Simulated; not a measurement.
# Rh2Ga6, PBEsol: a self-consistent calculation at fixed positions

Program: an electronic-structure code (development build), plane waves with its own PAW datasets. The cell matches entry 3000399 of the Crystallography Open Database, at 1.043 times its volume per atom.

## Input

Lengths are in Å, energies in eV and positions fractional. Keys for the starting density, mixing and convergence are left out.

```yaml
crystal:
  lattice:
    - [1.62846009, 4.64797678, 0.0]
    - [1.62846009, -4.64797678, 0.0]
    - [0.0, 0.0, -8.57745563]
  atoms:
    - { symbol: Rh, position: [0.2357, 0.7643, 0.636] }
    - { symbol: Rh, position: [0.7643, 0.2357, 0.136] }
    - { symbol: Ga, position: [0.636, 0.364, 0.419] }
    - { symbol: Ga, position: [0.364, 0.636, 0.919] }
    - { symbol: Ga, position: [0.9507, 0.0493, 0.642] }
    - { symbol: Ga, position: [0.0493, 0.9507, 0.142] }
    - { symbol: Ga, position: [0.6329, 0.3671, 0.841] }
    - { symbol: Ga, position: [0.3671, 0.6329, 0.341] }
kpoints:
  mp_grid: { grid: [6, 6, 2], shift: [0.0, 0.0, 0.5] }
magnetization:
  spin_polarized: true
scf:
  occupations: { method: fermi_dirac }
hamiltonian:
  pseudopotentials: { kind: paw }
  xc: pbesol
basis:
  ecutwfc: 420
```

## Result

- Free energy: -35140.3284 eV per cell, -4392.5411 eV per atom (its zero depends on the PAW datasets)
- Energy extrapolated to zero smearing: -35140.2820 eV per cell
- Valence electrons: 112
- k-points at the start of the run: 13
- Spin: collinear, with every site's spin moment under 0.01 μB

Electrons near each atom are the smooth valence density's integral over a sphere (radii in Å: Rh 1.40, Ga 1.40). The spheres may overlap, only waves up to 11 Å⁻¹ are summed, and the values aren't ionic charges.

| Atom | Electrons |
|---|---|
| Rh 1 | 16.45 |
| Rh 2 | 16.45 |
| Ga 3 | 12.11 |
| Ga 4 | 12.11 |
| Ga 5 | 12.01 |
| Ga 6 | 12.01 |
| Ga 7 | 12.12 |
| Ga 8 | 12.12 |

Long-wave Fourier components of the smooth valence density, as the integral over the cell of the density times exp(-iG·r), in electrons:

| h k l | d, Å | Re | Im |
|---|---|---|---|
| 1 -1 0 | 4.648 | -14.8 | 0.00 |
| 0 0 2 | 4.289 | -5.85 | -9.94 |
| 1 -1 1 | 4.087 | 1.53 | 2.31 |
| 1 -1 -1 | 4.087 | -1.53 | 2.31 |
| 1 -1 2 | 3.152 | -0.74 | 3.14 |
| 1 -1 -2 | 3.152 | -0.74 | -3.14 |
| 0 1 0 | 3.074 | -5.02 | 0.00 |
| 1 0 0 | 3.074 | -5.02 | 0.00 |
| 0 1 1 | 2.894 | -6.86 | -5.61 |
| 0 1 -1 | 2.894 | 6.86 | -5.61 |
| 1 0 1 | 2.894 | 6.86 | 5.61 |
| 1 0 -1 | 2.894 | -6.86 | 5.61 |
| 0 1 2 | 2.498 | -4.59 | -35.7 |
| 0 1 -2 | 2.498 | -4.59 | 35.7 |

This state isn't known to be the ground state.
